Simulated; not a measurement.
# RhZr, a composed functional: a self-consistent calculation at fixed positions

Program: an electronic-structure code (development build), plane waves with its own PAW datasets. The cell is a known structure type with other elements put in, then strained and with its atoms displaced. It was generated, and needn't be a real material.

## Input

Lengths are in Å, energies in eV and positions fractional. Keys for the starting density, mixing and convergence are left out.

```yaml
crystal:
  lattice:
    - [3.073854, 0.009623, -0.03935]
    - [0.009623, 3.083577, 0.036159]
    - [-0.03935, 0.036159, 3.086833]
  atoms:
    - { symbol: Rh, position: [0.540641, 0.408892, 0.494729] }
    - { symbol: Zr, position: [0.957731, 0.954866, 0.983773] }
kpoints:
  mp_grid: { grid: [4, 4, 4], shift: [0, 0, 0] }
magnetization:
  spin_polarized: false
scf:
  occupations: { method: fermi_dirac, width: 0.0156 }
hamiltonian:
  pseudopotentials: { kind: paw }
  xc: { preset: r2scan0, exx: 0.061 }
basis:
  ecutwfc: 500
```

## Result

The hybrid ran on the mesh above. Its free energy and density were then corrected to a 6×6×6 mesh, by adding the change that an r2SCAN run showed between the two meshes.

- Free energy: -10610.1702 eV per cell, -5305.0851 eV per atom (its zero depends on the PAW datasets)
- Valence electrons: 29
- k-points at the start of the run: 36
- Spin: not polarised

Electrons near each atom are the smooth valence density's integral over a sphere (radii in Å: Rh 1.40, Zr 1.40). The spheres may overlap, only waves up to 11 Å⁻¹ are summed, and the values aren't ionic charges.

| Atom | Electrons |
|---|---|
| Rh 1 | 16.92 |
| Zr 2 | 10.64 |

Long-wave Fourier components of the smooth valence density, as its integral over the cell times exp(-iG·r), in electrons:

| h k l | d, Å | Re | Im |
|---|---|---|---|
| 0 0 1 | 3.085 | -4.91 | 0.27 |
| 0 1 0 | 3.083 | -3.35 | -4.28 |
| 1 0 0 | 3.073 | -4.75 | 4.44 |
| 0 1 1 | 2.207 | 9.83 | 5.80 |
| 1 0 -1 | 2.206 | 11.1 | -1.57 |
| 1 1 0 | 2.184 | 10.4 | 4.31 |
| 1 -1 0 | 2.169 | 8.72 | -5.61 |
| 0 1 -1 | 2.156 | 9.94 | 4.48 |
| 1 0 1 | 2.150 | 10.6 | -0.35 |
| 1 -1 -1 | 1.804 | -1.09 | 3.87 |
| 1 1 -1 | 1.784 | -2.97 | -0.46 |
| 1 1 1 | 1.781 | -3.12 | -0.37 |
| 1 -1 1 | 1.746 | -1.32 | 3.87 |
| 0 0 2 | 1.543 | 5.50 | 0.57 |

This state isn't known to be the ground state.
